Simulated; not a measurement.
# Dy4Te4, PBE: a self-consistent calculation at fixed positions

Program: an electronic-structure code (development build), plane waves with its own PAW datasets. The cell is a known structure type with other elements put in, at an estimated volume. It was generated, and needn't be a real material.

## Input

Lengths are in Å, energies in eV and positions fractional. Keys for the starting density, mixing and convergence are left out.

```yaml
crystal:
  lattice:
    - [0.0, 4.06012861, 0.0]
    - [4.06012861, 0.0, 0.0]
    - [4.06012861, 4.06012861, -13.88734555]
  atoms:
    - { symbol: Dy, position: [0.0, 0.0, 0.0] }
    - { symbol: Dy, position: [0.0, 0.0, 0.5] }
    - { symbol: Dy, position: [0.75, 0.25, 0.25] }
    - { symbol: Dy, position: [0.75, 0.25, 0.75] }
    - { symbol: Te, position: [0.5, 0.5, 0.0] }
    - { symbol: Te, position: [0.5, 0.5, 0.5] }
    - { symbol: Te, position: [0.25, 0.75, 0.25] }
    - { symbol: Te, position: [0.25, 0.75, 0.75] }
kpoints:
  mp_grid: { grid: [5, 5, 2], shift: [0.5, 0.5, 0.0] }
magnetization:
  spin_polarized: true
scf:
  occupations: { method: fermi_dirac }
hamiltonian:
  pseudopotentials: { kind: paw }
  xc: pbe
basis:
  ecutwfc: 420
```

## Result

- Free energy: -70348.9681 eV per cell, -8793.6210 eV per atom (its zero depends on the PAW datasets)
- Energy extrapolated to zero smearing: -70348.6813 eV per cell
- Valence electrons: 144
- k-points at the start of the run: 26 (the crystal's symmetry wasn't imposed)
- Spin: collinear
- Total spin moment of the cell: about -18.5 μB

Electrons near each atom are the smooth valence density's integral over a sphere (radii in Å: Dy 1.40, Te 1.40). The spheres may overlap, only waves up to 11 Å⁻¹ are summed, and the values aren't ionic charges. The spin moments are the program's own, from other spheres that don't overlap.

| Atom | Electrons | Spin moment, μB |
|---|---|---|
| Dy 1 | 17.96 | -4.51 |
| Dy 2 | 17.96 | -4.51 |
| Dy 3 | 17.96 | -4.51 |
| Dy 4 | 17.96 | -4.51 |
| Te 5 | 14.35 | 0.02 |
| Te 6 | 14.35 | 0.02 |
| Te 7 | 14.35 | 0.02 |
| Te 8 | 14.35 | 0.02 |

Long-wave Fourier components of the smooth valence density, as its integral over the cell times exp(-iG·r), in electrons:

| h k l | d, Å | Re | Im |
|---|---|---|---|
| 0 1 0 | 3.897 | 6.58 | -6.56 |
| 0 1 2 | 3.897 | 6.58 | 6.56 |
| 1 0 0 | 3.897 | 6.56 | 6.58 |
| 1 0 2 | 3.897 | 6.56 | -6.58 |
| 0 0 4 | 3.472 | 98.4 | -0.03 |
| 0 1 4 | 3.052 | 6.46 | -6.46 |
| 0 1 -2 | 3.052 | 6.46 | 6.46 |
| 1 0 4 | 3.052 | 6.46 | 6.46 |
| 1 0 -2 | 3.052 | 6.46 | -6.46 |
| 1 1 0 | 2.653 | 79.2 | 0.02 |
| 1 1 4 | 2.653 | 79.2 | -0.02 |
| 1 -1 2 | 2.653 | 79.2 | -0.02 |
| 1 -1 -2 | 2.653 | 79.2 | 0.02 |
| 0 1 6 | 2.292 | 6.14 | 6.12 |

This state isn't known to be the ground state. An open f shell has many self-consistent states, and a run often ends in a higher one.
